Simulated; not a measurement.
# MgRh6As4, LDA with spin-orbit coupling: a self-consistent calculation at fixed positions

Program: an electronic-structure code (development build), plane waves with its own PAW datasets. The cell matches entry 1522254 of the Crystallography Open Database, at 1.019 times its volume per atom.

## Input

Lengths are in Å, energies in eV and positions fractional. Keys for the starting density, mixing and convergence are left out.

```yaml
crystal:
  lattice:
    - [3.658136, 6.336076, 0.0]
    - [-3.658136, 6.336076, 0.0]
    - [0.0, 0.0, 3.634489]
  atoms:
    - { symbol: Mg, position: [0.0, 0.0, 0.0] }
    - { symbol: Rh, position: [0.5346, 0.9308, 0.0] }
    - { symbol: Rh, position: [0.9308, 0.5346, 0.0] }
    - { symbol: Rh, position: [0.5346, 0.5346, 0.0] }
    - { symbol: Rh, position: [0.1939, 0.6122, 0.5] }
    - { symbol: Rh, position: [0.6122, 0.1939, 0.5] }
    - { symbol: Rh, position: [0.1939, 0.1939, 0.5] }
    - { symbol: As, position: [0.3333, 0.3334, 0.0] }
    - { symbol: As, position: [0.8133, 0.3734, 0.5] }
    - { symbol: As, position: [0.3734, 0.8133, 0.5] }
    - { symbol: As, position: [0.8133, 0.8133, 0.5] }
kpoints:
  mp_grid: { grid: [3, 3, 5], shift: [0.0, 0.0, 0.0] }
magnetization:
  noncollinear: true
  spin_orbit: true
scf:
  occupations: { method: fermi_dirac }
hamiltonian:
  pseudopotentials: { kind: paw_fr }
  xc: lda
basis:
  ecutwfc: 420
```

## Result

- Free energy: -58685.0584 eV per cell, -5335.0053 eV per atom (its zero depends on the PAW datasets)
- Energy extrapolated to zero smearing: -58684.9737 eV per cell
- Valence electrons: 172
- k-points at the start of the run: 12
- Spin: spinor wavefunctions, with every site's spin moment under 0.01 μB

Electrons near each atom are the smooth valence density's integral over a sphere (radii in Å: Mg 1.40, Rh 1.40, As 1.40). The spheres may overlap, only waves up to 11 Å⁻¹ are summed, and the values aren't ionic charges.

| Atom | Electrons |
|---|---|
| Mg 1 | 8.84 |
| Rh 2 | 16.43 |
| Rh 3 | 16.44 |
| Rh 4 | 16.44 |
| Rh 5 | 16.47 |
| Rh 6 | 16.47 |
| Rh 7 | 16.47 |
| As 8 | 14.58 |
| As 9 | 14.48 |
| As 10 | 14.48 |
| As 11 | 14.48 |

Long-wave Fourier components of the smooth valence density, as its integral over the cell times exp(-iG·r), in electrons:

| h k l | d, Å | Re | Im |
|---|---|---|---|
| 0 1 0 | 6.336 | -13.7 | -2.14 |
| 1 0 0 | 6.336 | -13.7 | -2.14 |
| 1 1 0 | 6.336 | -13.7 | 2.14 |
| 1 2 0 | 3.658 | -7.25 | -0.01 |
| 1 -1 0 | 3.658 | -7.25 | 0.01 |
| 2 1 0 | 3.658 | -7.25 | 0.00 |
| 0 0 1 | 3.635 | -14.8 | 0.00 |
| 0 2 0 | 3.168 | -0.49 | 7.62 |
| 2 0 0 | 3.168 | -0.50 | 7.61 |
| 2 2 0 | 3.168 | -0.50 | -7.61 |
| 0 1 1 | 3.153 | -9.68 | 2.57 |
| 0 1 -1 | 3.153 | -9.68 | 2.57 |
| 1 0 1 | 3.153 | -9.67 | 2.57 |
| 1 0 -1 | 3.153 | -9.67 | 2.57 |

This state isn't known to be the ground state.
